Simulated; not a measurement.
# BaMg4Ge3, r2SCAN: a self-consistent calculation at fixed positions

Program: an electronic-structure code (development build), plane waves with its own PAW datasets. The cell is strained, with displaced atoms. It was generated, and needn't be a real material.

## Input

Lengths are in Å, energies in eV and positions fractional. Keys for the starting density, mixing and convergence are left out.

```yaml
crystal:
  lattice:
    - [4.780173, -0.012549, 0.031479]
    - [-0.012549, 4.634712, -0.042649]
    - [0.059419, -0.080502, 8.796823]
  atoms:
    - { symbol: Ba, position: [0.050116, 0.983047, 0.027835] }
    - { symbol: Mg, position: [0.969443, 0.490615, 0.316772] }
    - { symbol: Mg, position: [0.498792, 0.05804, 0.311497] }
    - { symbol: Mg, position: [0.94628, 0.46548, 0.664469] }
    - { symbol: Mg, position: [0.520129, 0.975632, 0.677092] }
    - { symbol: Ge, position: [0.987096, 0.967273, 0.489339] }
    - { symbol: Ge, position: [0.532507, 0.481316, 0.165388] }
    - { symbol: Ge, position: [0.450037, 0.498976, 0.867588] }
kpoints:
  mp_grid: { grid: [4, 4, 2], shift: [0.0, 0.5, 0.5] }
magnetization:
  spin_polarized: false
scf:
  occupations: { method: gaussian, width: 0.0127 }
  lower_state_search: "off"
hamiltonian:
  pseudopotentials: { kind: paw }
  xc: r2scan
basis:
  ecutwfc: 500
```

## Result

- Free energy: -26581.5064 eV per cell, -3322.6883 eV per atom (its zero depends on the PAW datasets)
- Energy extrapolated to zero smearing: -26581.5064 eV per cell
- Valence electrons: 92
- k-points at the start of the run: 16
- Spin: not polarised

Electrons near each atom are the smooth valence density's integral over a sphere (radii in Å: Ba 1.40, Mg 1.40, Ge 1.40). The spheres may overlap, only waves up to 11 Å⁻¹ are summed, and the values aren't ionic charges.

| Atom | Electrons |
|---|---|
| Ba 1 | 7.38 |
| Mg 2 | 9.04 |
| Mg 3 | 9.01 |
| Mg 4 | 8.83 |
| Mg 5 | 8.83 |
| Ge 6 | 13.04 |
| Ge 7 | 13.12 |
| Ge 8 | 12.91 |

Long-wave Fourier components of the smooth valence density, as the integral over the cell of the density times exp(-iG·r), in electrons:

| h k l | d, Å | Re | Im |
|---|---|---|---|
| 0 0 1 | 8.795 | -5.45 | -4.81 |
| 1 0 0 | 4.780 | -5.83 | 3.18 |
| 0 1 0 | 4.634 | -6.41 | -2.39 |
| 0 0 2 | 4.398 | -10.2 | -0.81 |
| 1 0 1 | 4.223 | -17.4 | -6.74 |
| 1 0 -1 | 4.176 | -22.4 | -5.77 |
| 0 1 -1 | 4.131 | -14.8 | -1.30 |
| 0 1 1 | 4.069 | -21.8 | -0.45 |
| 1 -1 0 | 3.336 | 4.83 | -5.62 |
| 1 1 0 | 3.319 | 6.04 | 1.09 |
| 1 0 2 | 3.258 | 27.5 | -4.62 |
| 0 1 -2 | 3.219 | 17.9 | 6.70 |
| 1 0 -2 | 3.215 | 14.6 | -2.74 |
| 0 1 2 | 3.161 | 18.6 | 3.86 |

This state isn't known to be the ground state.
